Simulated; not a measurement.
# Co6O8, PBE: a self-consistent calculation at fixed positions

Program: an electronic-structure code (development build), plane waves with its own PAW datasets. The cell is a known structure type with other elements put in, at an estimated volume. It was generated, and needn't be a real material.

## Input

Lengths are in Å, energies in eV and positions fractional. Keys for the starting density, mixing and convergence are left out.

```yaml
crystal:
  lattice:
    - [0.0, 4.125376, 4.125376]
    - [4.125376, 0.0, 4.125376]
    - [4.125376, 4.125376, 0.0]
  atoms:
    - { symbol: Co, position: [0.125, 0.125, 0.125], spin: 3.0 }
    - { symbol: Co, position: [0.875, 0.875, 0.875], spin: -3.0 }
    - { symbol: Co, position: [0.5, 0.5, 0.5], spin: 3.0 }
    - { symbol: Co, position: [0.0, 0.5, 0.5], spin: -3.0 }
    - { symbol: Co, position: [0.5, 0.5, 0.0], spin: 3.0 }
    - { symbol: Co, position: [0.5, 0.0, 0.5], spin: -3.0 }
    - { symbol: O, position: [0.25476, 0.25476, 0.25476] }
    - { symbol: O, position: [0.26428, 0.74524, 0.74524] }
    - { symbol: O, position: [0.25476, 0.25476, 0.73572] }
    - { symbol: O, position: [0.74524, 0.26428, 0.74524] }
    - { symbol: O, position: [0.73572, 0.25476, 0.25476] }
    - { symbol: O, position: [0.74524, 0.74524, 0.74524] }
    - { symbol: O, position: [0.25476, 0.73572, 0.25476] }
    - { symbol: O, position: [0.74524, 0.74524, 0.26428] }
kpoints:
  mp_grid: { grid: [4, 4, 4], shift: [0.0, 0.0, 0.0] }
magnetization:
  spin_polarized: true
scf:
  occupations: { method: fermi_dirac }
hamiltonian:
  pseudopotentials: { kind: paw }
  xc: pbe
basis:
  ecutwfc: 420
```

## Result

- Free energy: -35289.5043 eV per cell, -2520.6789 eV per atom (its zero depends on the PAW datasets)
- Energy extrapolated to zero smearing: -35289.4129 eV per cell
- Valence electrons: 150
- k-points at the start of the run: 18
- Spin: collinear
- Total spin moment of the cell: about 0.0 μB

Electrons near each atom are the smooth valence density's integral over a sphere (radii in Å: Co 1.39, O 0.95). The spheres may overlap, only waves up to 11 Å⁻¹ are summed, and the values aren't ionic charges. The spin moments are the program's own, from other spheres that don't overlap.

| Atom | Electrons | Spin moment, μB |
|---|---|---|
| Co 1 | 17.42 | 2.01 |
| Co 2 | 17.42 | -2.01 |
| Co 3 | 17.03 | 0.00 |
| Co 4 | 17.03 | 0.00 |
| Co 5 | 17.03 | 0.00 |
| Co 6 | 17.03 | 0.00 |
| O 7 | 5.65 | 0.06 |
| O 8 | 5.65 | -0.06 |
| O 9 | 5.65 | 0.06 |
| O 10 | 5.65 | -0.06 |
| O 11 | 5.65 | 0.06 |
| O 12 | 5.65 | -0.06 |
| O 13 | 5.65 | 0.06 |
| O 14 | 5.65 | -0.06 |

Long-wave Fourier components of the smooth valence density, as its integral over the cell times exp(-iG·r), in electrons:

| h k l | d, Å | Re | Im |
|---|---|---|---|
| 0 0 1 | 4.764 | -10.6 | 0.00 |
| 0 1 0 | 4.764 | -10.6 | 0.00 |
| 1 0 0 | 4.764 | -10.6 | 0.00 |
| 1 1 1 | 4.764 | 10.6 | 0.00 |
| 1 2 1 | 2.917 | -24.6 | 0.00 |
| 2 1 1 | 2.917 | -24.6 | 0.00 |
| 0 1 -1 | 2.917 | 24.6 | 0.00 |
| 1 0 -1 | 2.917 | 24.6 | 0.00 |
| 1 1 2 | 2.917 | -24.6 | 0.00 |
| 1 -1 0 | 2.917 | 24.6 | 0.00 |
| 0 1 2 | 2.488 | -37.9 | 0.00 |
| 0 2 1 | 2.488 | -37.9 | 0.00 |
| 1 0 2 | 2.488 | -37.9 | 0.00 |
| 1 1 -1 | 2.488 | 37.9 | 0.00 |

This state isn't known to be the ground state.
